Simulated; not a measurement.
# Mo6Sn2, a composed functional: a self-consistent calculation at fixed positions

Program: an electronic-structure code (development build), plane waves with its own PAW datasets. The cell matches entry 1521796 of the Crystallography Open Database, at 1.038 times its volume per atom.

## Input

Lengths are in Å, energies in eV and positions fractional. Keys for the starting density, mixing and convergence are left out.

```yaml
crystal:
  lattice:
    - [5.1569, 0.0, 0.0]
    - [0.0, 5.1569, 0.0]
    - [0.0, 0.0, 5.1569]
  atoms:
    - { symbol: Mo, position: [0.25, 0.0, 0.5] }
    - { symbol: Mo, position: [0.5, 0.75, 0.0] }
    - { symbol: Mo, position: [0.75, 0.0, 0.5] }
    - { symbol: Mo, position: [0.5, 0.25, 0.0] }
    - { symbol: Mo, position: [0.0, 0.5, 0.75] }
    - { symbol: Mo, position: [0.0, 0.5, 0.25] }
    - { symbol: Sn, position: [0.0, 0.0, 0.0] }
    - { symbol: Sn, position: [0.5, 0.5, 0.5] }
kpoints:
  mp_grid: { grid: [4, 4, 4], shift: [0.0, 0.0, 0.0] }
magnetization:
  spin_polarized: false
scf:
  occupations: { method: gaussian, width: 0.0187 }
  lower_state_search: "off"
hamiltonian:
  pseudopotentials: { kind: paw }
  xc: { exchange: rpbe, correlation: lda }
basis:
  ecutwfc: 420
```

## Result

- Free energy: -42234.5862 eV per cell, -5279.3233 eV per atom (its zero depends on the PAW datasets)
- Energy extrapolated to zero smearing: -42234.5842 eV per cell
- Valence electrons: 112
- k-points at the start of the run: 10
- Spin: not polarised

Electrons near each atom are the smooth valence density's integral over a sphere (radii in Å: Mo 1.40, Sn 1.40). The spheres may overlap, only waves up to 11 Å⁻¹ are summed, and the values aren't ionic charges.

| Atom | Electrons |
|---|---|
| Mo 1 | 12.75 |
| Mo 2 | 12.75 |
| Mo 3 | 12.75 |
| Mo 4 | 12.75 |
| Mo 5 | 12.75 |
| Mo 6 | 12.75 |
| Sn 7 | 12.65 |
| Sn 8 | 12.65 |

Long-wave Fourier components of the smooth valence density, as its integral over the cell times exp(-iG·r), in electrons:

| h k l | d, Å | Re | Im |
|---|---|---|---|
| 0 1 1 | 3.647 | 0.46 | 0.00 |
| 0 1 -1 | 3.647 | 0.46 | 0.00 |
| 1 0 1 | 3.647 | 0.46 | 0.00 |
| 1 0 -1 | 3.647 | 0.46 | 0.00 |
| 1 1 0 | 3.647 | 0.46 | 0.00 |
| 1 -1 0 | 3.647 | 0.46 | 0.00 |
| 0 0 2 | 2.578 | 27.3 | 0.00 |
| 0 2 0 | 2.578 | 27.3 | 0.00 |
| 2 0 0 | 2.578 | 27.3 | 0.00 |
| 0 1 2 | 2.306 | 22.0 | 0.00 |
| 0 1 -2 | 2.306 | 22.0 | 0.00 |
| 0 2 1 | 2.306 | -22.0 | 0.00 |
| 0 2 -1 | 2.306 | -22.0 | 0.00 |
| 1 0 2 | 2.306 | -22.0 | 0.00 |

This state isn't known to be the ground state.
